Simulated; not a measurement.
# Ni2Gd, PBE +U with spin-orbit coupling: a self-consistent calculation at fixed positions

Program: an electronic-structure code (development build), plane waves with its own PAW datasets. The cell is a known structure type with other elements put in, then strained and with its atoms displaced. It was generated, and needn't be a real material.

## Input

Lengths are in Å, energies in eV and positions fractional. Keys for the starting density, mixing and convergence are left out.

```yaml
crystal:
  lattice:
    - [-0.004689, 3.945415, -0.012553]
    - [3.92233, -0.004689, 0.00471]
    - [1.953132, 1.985524, -4.755014]
  atoms:
    - { symbol: Ni, position: [0.748268, 0.279803, 0.51499], spin: 2, spin_axis: [1.0, 0.0, 0.0] }
    - { symbol: Ni, position: [0.220477, 0.736701, 0.496918], spin: 2, spin_axis: [-0.5, 0.86602, 0.0] }
    - { symbol: Gd, position: [0.98417, 0.985906, 0.018451], spin: 7, spin_axis: [-0.49999, -0.86603, 0.0] }
kpoints:
  mp_grid: { grid: [5, 5, 4], shift: [0.5, 0.0, 0.0] }
magnetization:
  noncollinear: true
  spin_orbit: true
scf:
  occupations: { method: fermi_dirac }
hamiltonian:
  pseudopotentials: { kind: paw_fr }
  xc: pbe
  hubbard:
    projectors: all-electron-ortho-atomic
    sites:
      - { species: Gd, l: f, u_eff: 3.15 }
      - { species: Ni, l: d, u_eff: 1.21 }
basis:
  ecutwfc: 420
```

## Result

- Free energy: -21020.2805 eV per cell, -7006.7602 eV per atom (its zero depends on the PAW datasets)
- Energy extrapolated to zero smearing: -21020.2236 eV per cell
- Valence electrons: 54
- k-points at the start of the run: 100
- Spin: spinor wavefunctions
- Total spin moment of the cell: about (-3.5, -6.0, 0.0) μB

Electrons near each atom are the smooth valence density's integral over a sphere (radii in Å: Ni 1.38, Gd 1.40). The spheres may overlap, only waves up to 11 Å⁻¹ are summed, and the values aren't ionic charges. The spin moments are the program's own, under a smooth weight round each atom that overlaps its neighbours', so an atom can show some of a neighbour's spin and they needn't add up to the total.

| Atom | Electrons | Spin moment (x, y, z), μB |
|---|---|---|
| Ni 1 | 17.28 | 0.12, 0.21, 0.00 |
| Ni 2 | 17.28 | 0.12, 0.22, 0.00 |
| Gd 3 | 15.57 | -3.39, -5.88, 0.00 |

Eigenvalues of the Hubbard occupation matrices (spin and orbital together):

- Ni 1 3d: 0.78 0.82 0.89 0.89 0.90 0.92 0.92 0.94 0.94 0.95
- Ni 2 3d: 0.78 0.81 0.89 0.89 0.90 0.92 0.92 0.94 0.94 0.95
- Gd 3 4f: 0.00 0.00 0.01 0.01 0.01 0.01 0.01 1.00 1.00 1.00 1.00 1.00 1.00 1.00

Long-wave Fourier components of the smooth valence density, as its integral over the cell times exp(-iG·r), in electrons:

| h k l | d, Å | Re | Im |
|---|---|---|---|
| 0 0 1 | 4.751 | -18.2 | -0.42 |
| 1 0 1 | 3.652 | 7.69 | -0.46 |
| 1 0 0 | 3.635 | 14.4 | 1.44 |
| 0 1 0 | 3.629 | 7.86 | 1.26 |
| 0 1 1 | 3.623 | 17.5 | -0.83 |
| 1 -1 0 | 2.785 | -16.1 | -3.80 |
| 1 1 1 | 2.778 | -15.4 | 0.48 |
| 1 0 2 | 2.478 | 13.4 | -1.01 |
| 0 1 -1 | 2.467 | 10.3 | 1.70 |
| 1 0 -1 | 2.462 | 7.60 | 1.72 |
| 0 1 2 | 2.461 | 2.49 | -0.47 |
| 1 -1 1 | 2.409 | 32.2 | 1.84 |
| 1 1 2 | 2.401 | 31.0 | -0.99 |
| 1 -1 -1 | 2.396 | 31.7 | 5.47 |

This state isn't known to be the ground state.
